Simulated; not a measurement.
# Bi2CoLi2S2, r2SCAN: a self-consistent calculation at fixed positions

Program: an electronic-structure code (development build), plane waves with its own PAW datasets. The cell is a known structure type with other elements put in, at an estimated volume. It was generated, and needn't be a real material.

## Input

Lengths are in Å, energies in eV and positions fractional. Keys for the starting density, mixing and convergence are left out.

```yaml
crystal:
  lattice:
    - [1.91212123, 3.3118861, 0.0]
    - [-1.91212123, 3.3118861, 0.0]
    - [0.0, -2.2079244, 12.06440476]
  atoms:
    - { symbol: Bi, position: [0.58139, 0.58139, 0.74417], spin: 0.0 }
    - { symbol: Bi, position: [0.41861, 0.41861, 0.25583], spin: 0.0 }
    - { symbol: Co, position: [0.0, 0.0, 0.0], spin: 3.0 }
    - { symbol: Li, position: [0.87066, 0.87066, 0.61198], spin: 0.0 }
    - { symbol: Li, position: [0.12934, 0.12934, 0.38802], spin: 0.0 }
    - { symbol: S, position: [0.29134, 0.29134, 0.87402], spin: 0.0 }
    - { symbol: S, position: [0.70866, 0.70866, 0.12598], spin: 0.0 }
kpoints:
  mp_grid: { grid: [6, 6, 2], shift: [0.5, 0.5, 0.5] }
magnetization:
  spin_polarized: true
scf:
  occupations: { method: methfessel_paxton, width: 0.0157 }
hamiltonian:
  pseudopotentials: { kind: paw }
  xc: r2scan
basis:
  ecutwfc: 500
```

## Result

- Free energy: -32173.6985 eV per cell, -4596.2426 eV per atom (its zero depends on the PAW datasets)
- Energy extrapolated to zero smearing: -32173.6985 eV per cell
- Valence electrons: 65
- k-points at the start of the run: 21
- Spin: collinear
- Total spin moment of the cell: about 2.2 μB

Electrons near each atom are the smooth valence density's integral over a sphere (radii in Å: Bi 1.40, Co 1.39, Li 1.40, S 1.32). The spheres may overlap, only waves up to 11 Å⁻¹ are summed, and the values aren't ionic charges. The spin moments are the program's own, from other spheres that don't overlap.

| Atom | Electrons | Spin moment, μB |
|---|---|---|
| Bi 1 | 12.86 | 0.00 |
| Bi 2 | 12.86 | 0.00 |
| Co 3 | 15.99 | 2.15 |
| Li 4 | 2.70 | -0.01 |
| Li 5 | 2.70 | -0.01 |
| S 6 | 5.35 | 0.01 |
| S 7 | 5.35 | 0.01 |

Long-wave Fourier components of the smooth valence density, as its integral over the cell times exp(-iG·r), in electrons:

| h k l | d, Å | Re | Im |
|---|---|---|---|
| 0 0 1 | 12.064 | 19.2 | 0.00 |
| 0 0 2 | 6.032 | -8.65 | 0.00 |
| 0 0 3 | 4.021 | 13.3 | 0.00 |
| 1 0 0 | 3.298 | -0.91 | 0.00 |
| 0 1 0 | 3.298 | -0.91 | 0.00 |
| 1 1 -1 | 3.298 | -0.92 | 0.00 |
| 1 0 -1 | 3.258 | 16.6 | 0.00 |
| 0 1 -1 | 3.258 | 16.6 | 0.00 |
| 1 1 0 | 3.258 | 16.6 | 0.00 |
| 1 0 1 | 3.110 | 4.49 | 0.00 |
| 0 1 1 | 3.110 | 4.49 | 0.00 |
| 1 1 -2 | 3.110 | 4.40 | 0.00 |
| 0 0 4 | 3.016 | 19.5 | 0.00 |
| 1 0 -2 | 3.012 | 18.3 | 0.00 |

This state isn't known to be the ground state.
